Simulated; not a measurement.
# Hf4Co8, r2SCAN: a self-consistent calculation at fixed positions

Program: an electronic-structure code (development build), plane waves with its own PAW datasets. The cell is a slab in vacuum. It was generated, and needn't be a real material.

## Input

Lengths are in Å, energies in eV and positions fractional. Keys for the starting density, mixing and convergence are left out.

```yaml
crystal:
  lattice:
    - [4.840485, 0.0, 0.0]
    - [0.114056, 4.921594, 0.0]
    - [0.0, 0.0, 15.703493]
  atoms:
    - { symbol: Hf, position: [0.919381, 0.065367, 0.031198] }
    - { symbol: Hf, position: [0.422733, 0.545511, 0.245422] }
    - { symbol: Hf, position: [0.9425, 0.56731, 0.129774] }
    - { symbol: Hf, position: [0.423311, 0.067683, 0.358588] }
    - { symbol: Co, position: [0.44886, 0.818778, 0.081567] }
    - { symbol: Co, position: [0.952814, 0.338708, 0.312738] }
    - { symbol: Co, position: [0.194136, 0.038578, 0.184039] }
    - { symbol: Co, position: [0.678159, 0.535276, 0.411574] }
    - { symbol: Co, position: [0.430258, 0.293853, 0.066491] }
    - { symbol: Co, position: [0.929331, 0.786841, 0.308285] }
    - { symbol: Co, position: [0.668606, 0.082151, 0.195916] }
    - { symbol: Co, position: [0.176097, 0.535189, 0.416112] }
kpoints:
  mp_grid: { grid: [4, 4, 1], shift: [0.5, 0.5, 0.0] }
magnetization:
  spin_polarized: false
scf:
  occupations: { method: fermi_dirac, width: 0.0117 }
  lower_state_search: "off"
hamiltonian:
  pseudopotentials: { kind: paw }
  xc: r2scan
basis:
  ecutwfc: 500
```

## Result

- Free energy: -103976.6522 eV per cell, -8664.7210 eV per atom (its zero depends on the PAW datasets)
- Energy extrapolated to zero smearing: -103976.6469 eV per cell
- Valence electrons: 240
- k-points at the start of the run: 8
- Spin: not polarised

Electrons near each atom are the smooth valence density's integral over a sphere (radii in Å: Hf 1.40, Co 1.39). The spheres may overlap, only waves up to 11 Å⁻¹ are summed, and the values aren't ionic charges.

| Atom | Electrons |
|---|---|
| Hf 1 | 23.92 |
| Hf 2 | 23.98 |
| Hf 3 | 23.96 |
| Hf 4 | 23.84 |
| Co 5 | 16.85 |
| Co 6 | 17.14 |
| Co 7 | 17.01 |
| Co 8 | 16.71 |
| Co 9 | 16.69 |
| Co 10 | 16.92 |
| Co 11 | 16.94 |
| Co 12 | 16.74 |

Long-wave Fourier components of the smooth valence density, as its integral over the cell times exp(-iG·r), in electrons:

| h k l | d, Å | Re | Im |
|---|---|---|---|
| 0 0 1 | 15.704 | 28.3 | -164 |
| 0 0 2 | 7.852 | -20.9 | -8.33 |
| 0 0 3 | 5.234 | 26.6 | -49.3 |
| 0 1 0 | 4.922 | -5.13 | -5.95 |
| 1 0 0 | 4.839 | -1.19 | -3.23 |
| 0 1 1 | 4.696 | 31.1 | 0.40 |
| 0 1 -1 | 4.696 | 31.6 | -15.7 |
| 1 0 1 | 4.625 | 2.69 | 10.6 |
| 1 0 -1 | 4.625 | 13.1 | 1.97 |
| 0 1 2 | 4.170 | 6.95 | -23.3 |
| 0 1 -2 | 4.170 | 3.98 | 12.1 |
| 1 0 2 | 4.120 | 6.59 | 2.60 |
| 1 0 -2 | 4.120 | 2.73 | 7.56 |
| 0 0 4 | 3.926 | -25.0 | -21.5 |

This state isn't known to be the ground state.
